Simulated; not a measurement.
# Sn2O6B2, r2SCAN: a self-consistent calculation at fixed positions

Program: an electronic-structure code (development build), plane waves with its own PAW datasets. The cell is a known structure type with other elements put in, then strained and with its atoms displaced. It was generated, and needn't be a real material.

## Input

Lengths are in Å, energies in eV and positions fractional. Keys for the starting density, mixing and convergence are left out.

```yaml
crystal:
  lattice:
    - [2.541101, 4.329221, 0.018036]
    - [-2.306985, 4.194054, 0.062153]
    - [-0.123799, -2.79307, 4.868265]
  atoms:
    - { symbol: Sn, position: [0.998124, 0.994165, 0.979587] }
    - { symbol: Sn, position: [0.493268, 0.494012, 0.491406] }
    - { symbol: O, position: [0.955293, 0.244253, 0.756292] }
    - { symbol: O, position: [0.547215, 0.944035, 0.752437] }
    - { symbol: O, position: [0.237467, 0.579106, 0.756856] }
    - { symbol: O, position: [0.040595, 0.749971, 0.265277] }
    - { symbol: O, position: [0.450583, 0.069836, 0.249635] }
    - { symbol: O, position: [0.757718, 0.439913, 0.240734] }
    - { symbol: B, position: [0.255272, 0.253858, 0.777309] }
    - { symbol: B, position: [0.760687, 0.755495, 0.26376] }
kpoints:
  mp_grid: { grid: [4, 5, 4], shift: [0.5, 0.0, 0.0] }
magnetization:
  spin_polarized: false
scf:
  occupations: { method: fermi_dirac }
  lower_state_search: "off"
hamiltonian:
  pseudopotentials: { kind: paw }
  xc: r2scan
basis:
  ecutwfc: 500
```

## Result

- Free energy: -15801.8962 eV per cell, -1580.1896 eV per atom (its zero depends on the PAW datasets)
- Energy extrapolated to zero smearing: -15801.8471 eV per cell
- Valence electrons: 70
- k-points at the start of the run: 40
- Spin: not polarised

Electrons near each atom are the smooth valence density's integral over a sphere (radii in Å: Sn 1.40, O 0.95, B 1.15). The spheres may overlap, only waves up to 11 Å⁻¹ are summed, and the values aren't ionic charges.

| Atom | Electrons |
|---|---|
| Sn 1 | 12.77 |
| Sn 2 | 12.68 |
| O 3 | 5.93 |
| O 4 | 5.87 |
| O 5 | 5.87 |
| O 6 | 5.95 |
| O 7 | 5.87 |
| O 8 | 5.86 |
| B 9 | 3.96 |
| B 10 | 4.43 |

Long-wave Fourier components of the smooth valence density, as its integral over the cell times exp(-iG·r), in electrons:

| h k l | d, Å | Re | Im |
|---|---|---|---|
| 0 0 1 | 4.894 | 0.42 | 0.74 |
| 1 0 0 | 4.130 | 0.81 | -0.21 |
| 1 1 -1 | 4.066 | -1.46 | -2.51 |
| 0 1 0 | 3.986 | 0.36 | 0.16 |
| 1 0 -1 | 3.730 | 11.1 | -1.25 |
| 1 1 0 | 3.714 | 12.3 | 1.71 |
| 0 1 -1 | 3.548 | 13.2 | -2.47 |
| 1 0 1 | 2.785 | 20.5 | 1.70 |
| 0 1 1 | 2.774 | 18.3 | 1.55 |
| 1 1 -2 | 2.752 | 21.0 | -1.76 |
| 2 1 -1 | 2.510 | 4.86 | -0.69 |
| 0 0 2 | 2.447 | -11.2 | 3.86 |
| 1 1 1 | 2.440 | 0.91 | 0.29 |
| 1 0 -2 | 2.435 | -1.70 | -2.20 |

This state isn't known to be the ground state.
